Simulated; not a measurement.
# Eu2Si2K2S8, PBE: a self-consistent calculation at fixed positions

Program: an electronic-structure code (development build), plane waves with its own PAW datasets. The cell is strained, with displaced atoms. It was generated, and needn't be a real material.

## Input

Lengths are in Å, energies in eV and positions fractional. Keys for the starting density, mixing and convergence are left out.

```yaml
crystal:
  lattice:
    - [6.256941, 0.066665, 0.161275]
    - [0.068284, 6.476993, -0.095506]
    - [-2.349198, -0.145534, 8.055664]
  atoms:
    - { symbol: Eu, position: [0.2469, 0.192516, 0.436647] }
    - { symbol: Eu, position: [0.748976, 0.707721, 0.552905] }
    - { symbol: Si, position: [0.695887, 0.206298, 0.318097] }
    - { symbol: Si, position: [0.276343, 0.680678, 0.696583] }
    - { symbol: K, position: [0.23829, 0.217615, 0.92822] }
    - { symbol: K, position: [0.78046, 0.71253, 0.069664] }
    - { symbol: S, position: [0.468513, 0.933236, 0.69635] }
    - { symbol: S, position: [0.495029, 0.427142, 0.27168] }
    - { symbol: S, position: [0.517155, 0.436735, 0.724845] }
    - { symbol: S, position: [0.480242, 0.947915, 0.27628] }
    - { symbol: S, position: [0.891706, 0.202111, 0.176258] }
    - { symbol: S, position: [0.090328, 0.686958, 0.825192] }
    - { symbol: S, position: [0.096823, 0.654211, 0.423134] }
    - { symbol: S, position: [0.891762, 0.102566, 0.542726] }
kpoints:
  mp_grid: { grid: [3, 3, 3], shift: [0.0, 0.5, 0.0] }
magnetization:
  spin_polarized: false
scf:
  occupations: { method: fermi_dirac }
  lower_state_search: "off"
hamiltonian:
  pseudopotentials: { kind: paw }
  xc: pbe
basis:
  ecutwfc: 420
```

## Result

- Free energy: -29098.9376 eV per cell, -2078.4955 eV per atom (its zero depends on the PAW datasets)
- Energy extrapolated to zero smearing: -29098.1171 eV per cell
- Valence electrons: 108
- k-points at the start of the run: 14
- Spin: not polarised

Electrons near each atom are the smooth valence density's integral over a sphere (radii in Å: Eu 1.40, Si 1.40, K 1.40, S 1.32). The spheres may overlap, only waves up to 11 Å⁻¹ are summed, and the values aren't ionic charges.

| Atom | Electrons |
|---|---|
| Eu 1 | 14.77 |
| Eu 2 | 14.77 |
| Si 3 | 5.06 |
| Si 4 | 4.79 |
| K 5 | 7.83 |
| K 6 | 7.83 |
| S 7 | 5.56 |
| S 8 | 5.69 |
| S 9 | 5.44 |
| S 10 | 5.50 |
| S 11 | 5.66 |
| S 12 | 5.79 |
| S 13 | 5.38 |
| S 14 | 5.55 |

Long-wave Fourier components of the smooth valence density, as its integral over the cell times exp(-iG·r), in electrons:

| h k l | d, Å | Re | Im |
|---|---|---|---|
| 0 0 1 | 8.111 | -26.0 | -2.13 |
| 0 1 0 | 6.474 | 1.63 | 0.64 |
| 1 0 0 | 6.051 | -3.05 | -0.68 |
| 1 0 -1 | 5.579 | -1.50 | -0.05 |
| 0 1 -1 | 5.136 | 9.86 | 2.88 |
| 0 1 1 | 4.987 | -16.6 | -5.83 |
| 1 1 0 | 4.449 | -23.9 | -3.25 |
| 1 -1 0 | 4.394 | 23.8 | -7.81 |
| 1 0 1 | 4.348 | 4.56 | -0.81 |
| 1 1 -1 | 4.295 | 9.59 | 2.13 |
| 1 -1 -1 | 4.160 | -9.70 | 1.08 |
| 0 0 2 | 4.055 | 9.49 | 1.49 |
| 1 0 -2 | 3.853 | -12.9 | 0.77 |
| 1 -1 1 | 3.622 | -6.60 | 1.74 |

This state isn't known to be the ground state.
